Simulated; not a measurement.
# Th2, r2SCAN0: a self-consistent calculation at fixed positions

Program: an electronic-structure code (development build), plane waves with its own PAW datasets. The cell is a known structure type with other elements put in, at an estimated volume. It was generated, and needn't be a real material.

## Input

Lengths are in Å, energies in eV and positions fractional. Keys for the starting density, mixing and convergence are left out.

```yaml
crystal:
  lattice:
    - [1.888752, 3.271412, 0.0]
    - [-1.888752, 3.271412, 0.0]
    - [0.0, 0.0, 5.930089]
  atoms:
    - { symbol: Th, position: [0.33333, 0.33334, 0.25] }
    - { symbol: Th, position: [0.66666, 0.66667, 0.75] }
kpoints:
  mp_grid: { grid: [4, 4, 2], shift: [0, 0, 0] }
magnetization:
  spin_polarized: false
scf:
  occupations: { method: gaussian, width: 0.2455 }
hamiltonian:
  pseudopotentials: { kind: paw }
  xc: r2scan0
basis:
  ecutwfc: 500
```

## Result

The hybrid ran on the mesh above. Its free energy and density were then corrected to a 6×6×3 mesh, by adding the change that an r2SCAN run showed between the two meshes.

- Free energy: -26482.1015 eV per cell, -13241.0507 eV per atom (its zero depends on the PAW datasets)
- Valence electrons: 24
- k-points at the start of the run: 8
- Spin: not polarised

Electrons near each atom are the smooth valence density's integral over a sphere (radii in Å: Th 1.40). The spheres may overlap, only waves up to 11 Å⁻¹ are summed, and the values aren't ionic charges.

| Atom | Electrons |
|---|---|
| Th 1 | 8.45 |
| Th 2 | 8.45 |

Long-wave Fourier components of the smooth valence density, as its integral over the cell times exp(-iG·r), in electrons:

| h k l | d, Å | Re | Im |
|---|---|---|---|
| 0 1 0 | 3.271 | -4.38 | 0.00 |
| 1 0 0 | 3.271 | -4.38 | 0.00 |
| 1 1 0 | 3.271 | -4.38 | 0.00 |
| 0 0 2 | 2.965 | -7.11 | 0.00 |
| 0 1 1 | 2.864 | -5.67 | 0.00 |
| 0 1 -1 | 2.864 | 5.67 | 0.00 |
| 1 0 1 | 2.864 | -5.67 | 0.00 |
| 1 0 -1 | 2.864 | 5.67 | 0.00 |
| 1 1 1 | 2.864 | 5.67 | 0.00 |
| 1 1 -1 | 2.864 | -5.67 | 0.00 |
| 0 1 2 | 2.197 | 1.67 | 0.00 |
| 0 1 -2 | 2.197 | 1.67 | 0.00 |
| 1 0 2 | 2.197 | 1.67 | 0.00 |
| 1 0 -2 | 2.197 | 1.67 | 0.00 |

This state isn't known to be the ground state.
